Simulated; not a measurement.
# Co8As4, PBE: a self-consistent calculation at fixed positions

Program: an electronic-structure code (development build), plane waves with its own PAW datasets. The cell is a known structure type with other elements put in, at an estimated volume. It was generated, and needn't be a real material.

## Input

Lengths are in Å, energies in eV and positions fractional. Keys for the starting density, mixing and convergence are left out.

```yaml
crystal:
  lattice:
    - [3.63634296, 0.0, 6.05703448]
    - [0.0, 3.63634296, 0.0]
    - [3.63634296, 0.0, -6.05703448]
  atoms:
    - { symbol: Co, position: [0.0, 0.0, 0.0] }
    - { symbol: Co, position: [0.5, 0.0, 0.5] }
    - { symbol: Co, position: [0.25, 0.5, 0.25] }
    - { symbol: Co, position: [0.75, 0.5, 0.75] }
    - { symbol: Co, position: [0.085, 0.0, 0.415] }
    - { symbol: Co, position: [0.585, 0.0, 0.915] }
    - { symbol: Co, position: [0.165, 0.5, 0.835] }
    - { symbol: Co, position: [0.665, 0.5, 0.335] }
    - { symbol: As, position: [0.3825, 0.0, 0.1175] }
    - { symbol: As, position: [0.8825, 0.0, 0.6175] }
    - { symbol: As, position: [0.3675, 0.5, 0.6325] }
    - { symbol: As, position: [0.8675, 0.5, 0.1325] }
kpoints:
  mp_grid: { grid: [3, 5, 3], shift: [0.5, 0.5, 0.5] }
magnetization:
  spin_polarized: true
  magnetic_field: 5.71
scf:
  occupations: { method: fermi_dirac, width: 0.0285 }
hamiltonian:
  pseudopotentials: { kind: paw }
  xc: pbe
basis:
  ecutwfc: 420
```

## Result

- Free energy: -60434.2407 eV per cell, -5036.1867 eV per atom (its zero depends on the PAW datasets)
- Energy extrapolated to zero smearing: -60434.2217 eV per cell
- Valence electrons: 196
- k-points at the start of the run: 12
- Spin: collinear
- Total spin moment of the cell: about 4.7 μB

Electrons near each atom are the smooth valence density's integral over a sphere (radii in Å: Co 1.39, As 1.40). The spheres may overlap, only waves up to 11 Å⁻¹ are summed, and the values aren't ionic charges. The spin moments are the program's own, from other spheres that don't overlap.

| Atom | Electrons | Spin moment, μB |
|---|---|---|
| Co 1 | 17.08 | 0.12 |
| Co 2 | 17.08 | 0.12 |
| Co 3 | 17.08 | 0.12 |
| Co 4 | 17.08 | 0.12 |
| Co 5 | 16.55 | 1.14 |
| Co 6 | 16.55 | 1.14 |
| Co 7 | 16.55 | 1.14 |
| Co 8 | 16.55 | 1.14 |
| As 9 | 14.44 | -0.01 |
| As 10 | 14.44 | -0.01 |
| As 11 | 14.44 | -0.01 |
| As 12 | 14.44 | -0.01 |

Long-wave Fourier components of the smooth valence density, as the integral over the cell of the density times exp(-iG·r), in electrons:

| h k l | d, Å | Re | Im |
|---|---|---|---|
| 1 0 -1 | 6.057 | 27.5 | 0.00 |
| 0 0 2 | 3.118 | 0.00 | 4.13 |
| 1 1 -1 | 3.118 | 0.00 | 4.12 |
| 1 -1 -1 | 3.118 | 0.00 | 4.12 |
| 2 0 0 | 3.118 | 0.00 | -4.13 |
| 2 0 -2 | 3.029 | -16.0 | 0.00 |
| 1 1 1 | 2.571 | -35.8 | 0.00 |
| 1 -1 1 | 2.571 | -35.8 | 0.00 |
| 0 1 2 | 2.367 | 67.8 | 0.00 |
| 0 1 -2 | 2.367 | 67.8 | 0.00 |
| 2 1 0 | 2.367 | 67.8 | 0.00 |
| 2 -1 0 | 2.367 | 67.8 | 0.00 |
| 1 0 -3 | 2.327 | 0.00 | 30.2 |
| 2 1 -2 | 2.327 | 0.00 | -30.2 |

This state isn't known to be the ground state.
